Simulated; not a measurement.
# ZrC, PBE: a self-consistent calculation at fixed positions

Program: an electronic-structure code (development build), plane waves with its own PAW datasets. The cell matches entry 9008777 of the Crystallography Open Database, at 1.028 times its volume per atom.

## Input

Lengths are in Å, energies in eV and positions fractional. Keys for the starting density, mixing and convergence are left out.

```yaml
crystal:
  lattice:
    - [0.0, 2.3631445, 2.3631445]
    - [2.3631445, 0.0, 2.3631445]
    - [2.3631445, 2.3631445, 0.0]
  atoms:
    - { symbol: Zr, position: [0.0, 0.0, 0.0] }
    - { symbol: C, position: [0.5, 0.5, 0.5] }
kpoints:
  mp_grid: { grid: [7, 7, 7], shift: [0.0, 0.0, 0.0] }
magnetization:
  spin_polarized: false
scf:
  occupations: { method: fermi_dirac, width: 0.0324 }
  lower_state_search: "off"
hamiltonian:
  pseudopotentials: { kind: paw }
  xc: pbe
basis:
  ecutwfc: 420
```

## Result

- Free energy: -4436.4887 eV per cell, -2218.2444 eV per atom (its zero depends on the PAW datasets)
- Energy extrapolated to zero smearing: -4436.4877 eV per cell
- Valence electrons: 16
- k-points at the start of the run: 20
- Spin: not polarised

Electrons near each atom are the smooth valence density's integral over a sphere (radii in Å: Zr 1.40, C 1.06). The spheres may overlap, only waves up to 11 Å⁻¹ are summed, and the values aren't ionic charges.

| Atom | Electrons |
|---|---|
| Zr 1 | 10.22 |
| C 2 | 3.80 |

Long-wave Fourier components of the smooth valence density, as its integral over the cell times exp(-iG·r), in electrons:

| h k l | d, Å | Re | Im |
|---|---|---|---|
| 0 0 1 | 2.729 | 3.09 | 0.00 |
| 0 1 0 | 2.729 | 3.09 | 0.00 |
| 1 0 0 | 2.729 | 3.09 | 0.00 |
| 1 1 1 | 2.729 | 3.09 | 0.00 |
| 0 1 1 | 2.363 | 6.00 | 0.00 |
| 1 0 1 | 2.363 | 6.00 | 0.00 |
| 1 1 0 | 2.363 | 6.00 | 0.00 |
| 0 1 -1 | 1.671 | 2.70 | 0.00 |
| 1 0 -1 | 1.671 | 2.70 | 0.00 |
| 1 1 2 | 1.671 | 2.70 | 0.00 |
| 1 2 1 | 1.671 | 2.70 | 0.00 |
| 1 -1 0 | 1.671 | 2.70 | 0.00 |
| 2 1 1 | 1.671 | 2.70 | 0.00 |
| 0 1 2 | 1.425 | 0.86 | 0.00 |

This state isn't known to be the ground state.
